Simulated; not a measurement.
# Cs2OC4, r2SCAN: a self-consistent calculation at fixed positions

Program: an electronic-structure code (development build), plane waves with its own PAW datasets. The cell is a known structure type with other elements put in, at an estimated volume. It was generated, and needn't be a real material.

## Input

Lengths are in Å, energies in eV and positions fractional. Keys for the starting density, mixing and convergence are left out.

```yaml
crystal:
  lattice:
    - [6.226795, 0.0, 0.0]
    - [0.0, 6.226795, 0.0]
    - [0.0, 0.0, 3.928965]
  atoms:
    - { symbol: Cs, position: [0.0, 0.5, 0.5] }
    - { symbol: Cs, position: [0.5, 0.0, 0.5] }
    - { symbol: O, position: [0.0, 0.0, 0.0] }
    - { symbol: C, position: [0.221, 0.221, 0.0] }
    - { symbol: C, position: [0.779, 0.221, 0.0] }
    - { symbol: C, position: [0.779, 0.779, 0.0] }
    - { symbol: C, position: [0.221, 0.779, 0.0] }
kpoints:
  mp_grid: { grid: [3, 3, 5], shift: [0.5, 0.5, 0.5] }
magnetization:
  spin_polarized: false
scf:
  occupations: { method: fermi_dirac, width: 0.0415 }
  lower_state_search: "off"
hamiltonian:
  pseudopotentials: { kind: paw }
  xc: r2scan
basis:
  ecutwfc: 500
```

## Result

- Free energy: -12921.3537 eV per cell, -1845.9077 eV per atom (its zero depends on the PAW datasets)
- Energy extrapolated to zero smearing: -12921.3259 eV per cell
- Valence electrons: 40
- k-points at the start of the run: 9
- Spin: not polarised

Electrons near each atom are the smooth valence density's integral over a sphere (radii in Å: Cs 1.40, O 0.95, C 1.06). The spheres may overlap, only waves up to 11 Å⁻¹ are summed, and the values aren't ionic charges.

| Atom | Electrons |
|---|---|
| Cs 1 | 6.72 |
| Cs 2 | 6.72 |
| O 3 | 5.39 |
| C 4 | 3.07 |
| C 5 | 3.07 |
| C 6 | 3.07 |
| C 7 | 3.07 |

Long-wave Fourier components of the smooth valence density, as its integral over the cell times exp(-iG·r), in electrons:

| h k l | d, Å | Re | Im |
|---|---|---|---|
| 0 1 0 | 6.227 | 8.12 | 0.00 |
| 1 0 0 | 6.227 | 8.12 | 0.00 |
| 1 1 0 | 4.403 | -4.98 | 0.00 |
| 1 -1 0 | 4.403 | -4.98 | 0.00 |
| 0 0 1 | 3.929 | 6.91 | 0.00 |
| 0 1 1 | 3.323 | 6.18 | 0.00 |
| 0 1 -1 | 3.323 | 6.18 | 0.00 |
| 1 0 1 | 3.323 | 6.18 | 0.00 |
| 1 0 -1 | 3.323 | 6.18 | 0.00 |
| 0 2 0 | 3.113 | 2.13 | 0.00 |
| 2 0 0 | 3.113 | 2.13 | 0.00 |
| 1 1 1 | 2.932 | 9.99 | 0.00 |
| 1 1 -1 | 2.932 | 9.99 | 0.00 |
| 1 -1 1 | 2.932 | 9.99 | 0.00 |

This state isn't known to be the ground state.
